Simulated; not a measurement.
# EuBHSi, a composed functional: a self-consistent calculation at fixed positions

Program: an electronic-structure code (development build), plane waves with its own PAW datasets. The cell is a known structure type with other elements put in, at an estimated volume. It was generated, and needn't be a real material.

## Input

Lengths are in Å, energies in eV and positions fractional. Keys for the starting density, mixing and convergence are left out.

```yaml
crystal:
  lattice:
    - [2.013831, 3.488056, 0.0]
    - [-2.013831, 3.488056, 0.0]
    - [0.0, 0.0, 4.810863]
  atoms:
    - { symbol: Eu, position: [0.0, 0.0, 0.0] }
    - { symbol: B, position: [0.6667, 0.6666, 0.5494] }
    - { symbol: H, position: [0.6667, 0.6666, 0.9031] }
    - { symbol: Si, position: [0.3333, 0.3334, 0.4444] }
kpoints:
  mp_grid: { grid: [5, 5, 4], shift: [0.0, 0.0, 0.5] }
magnetization:
  spin_polarized: false
scf:
  occupations: { method: fermi_dirac }
  lower_state_search: standard
hamiltonian:
  pseudopotentials: { kind: paw }
  xc: { exchange: r2scan, correlation: pbesol }
basis:
  ecutwfc: 500
```

## Result

- Free energy: -9599.1972 eV per cell, -2399.7993 eV per atom (its zero depends on the PAW datasets)
- Energy extrapolated to zero smearing: -9599.1228 eV per cell
- Valence electrons: 25
- k-points at the start of the run: 50 (the crystal's symmetry wasn't imposed)
- Spin: not polarised

Electrons near each atom are the smooth valence density's integral over a sphere (radii in Å: Eu 1.40, B 1.15, H 0.66, Si 1.40). The spheres may overlap, only waves up to 11 Å⁻¹ are summed, and the values aren't ionic charges.

| Atom | Electrons |
|---|---|
| Eu 1 | 14.68 |
| B 2 | 2.37 |
| H 3 | 0.66 |
| Si 4 | 3.19 |

Long-wave Fourier components of the smooth valence density, as its integral over the cell times exp(-iG·r), in electrons:

| h k l | d, Å | Re | Im |
|---|---|---|---|
| 0 0 1 | 4.811 | 9.44 | 0.28 |
| 0 1 0 | 3.488 | 8.80 | 0.72 |
| 1 0 0 | 3.488 | 8.80 | 0.72 |
| 1 1 0 | 3.488 | 8.80 | -0.72 |
| 0 1 1 | 2.824 | 8.84 | 0.03 |
| 0 1 -1 | 2.824 | 10.7 | 0.36 |
| 1 0 1 | 2.824 | 8.84 | 0.03 |
| 1 0 -1 | 2.824 | 10.7 | 0.36 |
| 1 1 1 | 2.824 | 10.7 | -0.36 |
| 1 1 -1 | 2.824 | 8.84 | -0.03 |
| 0 0 2 | 2.405 | 8.82 | 0.25 |
| 1 -1 0 | 2.014 | 6.83 | 0.00 |
| 1 2 0 | 2.014 | 6.83 | 0.00 |
| 2 1 0 | 2.014 | 6.83 | 0.00 |

This state isn't known to be the ground state.
